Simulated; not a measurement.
# GeS3SeSrLi2, PBEsol: a self-consistent calculation at fixed positions

Program: an electronic-structure code (development build), plane waves with its own PAW datasets. The cell is a crystal's, with a point defect. It was generated, and needn't be a real material.

## Input

Lengths are in Å, energies in eV and positions fractional. Keys for the starting density, mixing and convergence are left out.

```yaml
crystal:
  lattice:
    - [-3.424114, 3.370251, 3.816594]
    - [3.506865, -3.411493, 3.921247]
    - [3.299819, 3.287197, -3.851403]
  atoms:
    - { symbol: Ge, position: [0.465849, 0.541423, 0.017784] }
    - { symbol: S, position: [0.129966, 0.552028, 0.038596] }
    - { symbol: Se, position: [0.467299, 0.429916, 0.580967] }
    - { symbol: S, position: [0.522622, 0.148892, 0.994933] }
    - { symbol: S, position: [0.861222, 0.872107, 0.418005] }
    - { symbol: Sr, position: [0.018869, 0.011507, 0.986196] }
    - { symbol: Li, position: [0.720763, 0.237313, 0.474958] }
    - { symbol: Li, position: [0.212794, 0.709499, 0.46373] }
kpoints:
  mp_grid: { grid: [4, 4, 4], shift: [0.5, 0.5, 0.5] }
magnetization:
  spin_polarized: false
scf:
  occupations: { method: fermi_dirac }
  lower_state_search: "off"
hamiltonian:
  pseudopotentials: { kind: paw }
  xc: pbesol
basis:
  ecutwfc: 420
```

## Result

- Free energy: -16239.3415 eV per cell, -2029.9177 eV per atom (its zero depends on the PAW datasets)
- Energy extrapolated to zero smearing: -16239.3415 eV per cell
- Valence electrons: 64
- k-points at the start of the run: 32
- Spin: not polarised

Electrons near each atom are the smooth valence density's integral over a sphere (radii in Å: Ge 1.40, S 1.32, Se 1.40, Sr 1.40, Li 1.40). The spheres may overlap, only waves up to 11 Å⁻¹ are summed, and the values aren't ionic charges.

| Atom | Electrons |
|---|---|
| Ge 1 | 13.13 |
| S 2 | 5.45 |
| Se 3 | 15.08 |
| S 4 | 5.24 |
| S 5 | 5.33 |
| Sr 6 | 8.02 |
| Li 7 | 2.86 |
| Li 8 | 2.90 |

Long-wave Fourier components of the smooth valence density, as its integral over the cell times exp(-iG·r), in electrons:

| h k l | d, Å | Re | Im |
|---|---|---|---|
| 0 1 0 | 5.162 | -15.6 | -2.42 |
| 0 1 -1 | 5.070 | -2.68 | 7.13 |
| 1 0 -1 | 5.057 | 1.34 | 0.52 |
| 1 0 0 | 5.020 | -16.4 | -5.33 |
| 1 -1 0 | 4.846 | 23.5 | 0.82 |
| 0 0 1 | 4.671 | 6.78 | 1.92 |
| 1 1 -1 | 3.868 | 1.80 | -10.3 |
| 1 -1 -1 | 3.401 | -2.18 | 1.05 |
| 1 -1 1 | 3.327 | 2.75 | 10.6 |
| 0 2 -1 | 3.056 | 15.6 | -21.4 |
| 2 0 -1 | 2.991 | 11.7 | -10.4 |
| 1 1 0 | 2.990 | 23.6 | 13.9 |
| 1 1 -2 | 2.969 | 15.2 | 16.3 |
| 1 -2 0 | 2.880 | -5.63 | -4.23 |

This state isn't known to be the ground state.
